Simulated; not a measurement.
# Cu2N2, PBE +U: a self-consistent calculation at fixed positions

Program: an electronic-structure code (development build), plane waves with its own PAW datasets. The cell is a known structure type with other elements put in, at an estimated volume. It was generated, and needn't be a real material.

## Input

Lengths are in Å, energies in eV and positions fractional. Keys for the starting density, mixing and convergence are left out.

```yaml
crystal:
  lattice:
    - [2.05732272, 2.05732272, 0.0]
    - [-2.05732272, 2.05732272, 0.0]
    - [0.0, 0.0, 4.11464544]
  atoms:
    - { symbol: Cu, position: [0.0, 0.0, 0.0], spin: 2.0 }
    - { symbol: Cu, position: [0.5, 0.5, 0.5], spin: 2.0 }
    - { symbol: "N", position: [0.0, 0.0, 0.5] }
    - { symbol: "N", position: [0.5, 0.5, 0.0] }
kpoints:
  mp_grid: { grid: [6, 6, 5], shift: [0.5, 0.5, 0.5] }
magnetization:
  spin_polarized: true
scf:
  occupations: { method: fermi_dirac }
hamiltonian:
  pseudopotentials: { kind: paw }
  xc: pbe
  hubbard:
    projectors: all-electron-ortho-atomic
    sites: [{ species: Cu, l: d, u_eff: 3.79 }]
basis:
  ecutwfc: 420
```

## Result

- Free energy: -14012.0856 eV per cell, -3503.0214 eV per atom (its zero depends on the PAW datasets)
- Energy extrapolated to zero smearing: -14012.0420 eV per cell
- Valence electrons: 48
- k-points at the start of the run: 18
- Spin: collinear, with every site's spin moment under 0.01 μB

Electrons near each atom are the smooth valence density's integral over a sphere (radii in Å: Cu 1.40, N 1.02). The spheres may overlap, only waves up to 11 Å⁻¹ are summed, and the values aren't ionic charges.

| Atom | Electrons |
|---|---|
| Cu 1 | 19.23 |
| Cu 2 | 19.23 |
| N 3 | 4.80 |
| N 4 | 4.80 |

Long-wave Fourier components of the smooth valence density, as its integral over the cell times exp(-iG·r), in electrons:

| h k l | d, Å | Re | Im |
|---|---|---|---|
| 0 1 1 | 2.376 | 20.4 | 0.00 |
| 0 1 -1 | 2.376 | 20.4 | 0.00 |
| 1 0 1 | 2.376 | 20.4 | 0.00 |
| 1 0 -1 | 2.376 | 20.4 | 0.00 |
| 0 0 2 | 2.057 | 27.5 | 0.00 |
| 1 1 0 | 2.057 | 27.5 | 0.00 |
| 1 -1 0 | 2.057 | 27.5 | 0.00 |
| 0 2 0 | 1.455 | 18.4 | 0.00 |
| 1 1 2 | 1.455 | 18.4 | 0.00 |
| 1 1 -2 | 1.455 | 18.4 | 0.00 |
| 1 -1 2 | 1.455 | 18.4 | 0.00 |
| 1 -1 -2 | 1.455 | 18.4 | 0.00 |
| 2 0 0 | 1.455 | 18.4 | 0.00 |
| 0 1 3 | 1.241 | 12.2 | 0.00 |

This state isn't known to be the ground state.
